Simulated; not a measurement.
# Bi, a composed functional: a self-consistent calculation at fixed positions

Program: an electronic-structure code (development build), plane waves with its own PAW datasets. The cell is a known structure type with other elements put in, at an estimated volume. It was generated, and needn't be a real material.

## Input

Lengths are in Å, energies in eV and positions fractional. Keys for the starting density, mixing and convergence are left out.

```yaml
crystal:
  lattice:
    - [0.0, 2.597376, 2.597376]
    - [2.597376, 0.0, 2.597376]
    - [2.597376, 2.597376, 0.0]
  atoms:
    - { symbol: Bi, position: [0.0, 0.0, 0.0] }
kpoints:
  mp_grid: { grid: [6, 6, 6], shift: [0.0, 0.0, 0.0] }
magnetization:
  spin_polarized: false
scf:
  occupations: { method: fermi_dirac }
  lower_state_search: "off"
hamiltonian:
  pseudopotentials: { kind: paw }
  xc: { exchange: pbe, correlation: lyp }
basis:
  ecutwfc: 420
```

## Result

- Free energy: -12380.4982 eV per cell, -12380.4982 eV per atom (its zero depends on the PAW datasets)
- Energy extrapolated to zero smearing: -12380.4853 eV per cell
- Valence electrons: 15
- k-points at the start of the run: 16
- Spin: not polarised

Electrons near each atom are the smooth valence density's integral over a sphere (radii in Å: Bi 1.40). The spheres may overlap, only waves up to 11 Å⁻¹ are summed, and the values aren't ionic charges.

| Atom | Electrons |
|---|---|
| Bi 1 | 12.70 |

Long-wave Fourier components of the smooth valence density, as its integral over the cell times exp(-iG·r), in electrons:

| h k l | d, Å | Re | Im |
|---|---|---|---|
| 0 0 1 | 2.999 | 7.85 | 0.00 |
| 0 1 0 | 2.999 | 7.85 | 0.00 |
| 1 0 0 | 2.999 | 7.85 | 0.00 |
| 1 1 1 | 2.999 | 7.85 | 0.00 |
| 0 1 1 | 2.597 | 6.60 | 0.00 |
| 1 0 1 | 2.597 | 6.60 | 0.00 |
| 1 1 0 | 2.597 | 6.60 | 0.00 |
| 0 1 -1 | 1.837 | 3.70 | 0.00 |
| 1 0 -1 | 1.837 | 3.70 | 0.00 |
| 1 1 2 | 1.837 | 3.70 | 0.00 |
| 1 2 1 | 1.837 | 3.70 | 0.00 |
| 1 -1 0 | 1.837 | 3.70 | 0.00 |
| 2 1 1 | 1.837 | 3.70 | 0.00 |
| 0 1 2 | 1.566 | 2.49 | 0.00 |

This state isn't known to be the ground state.
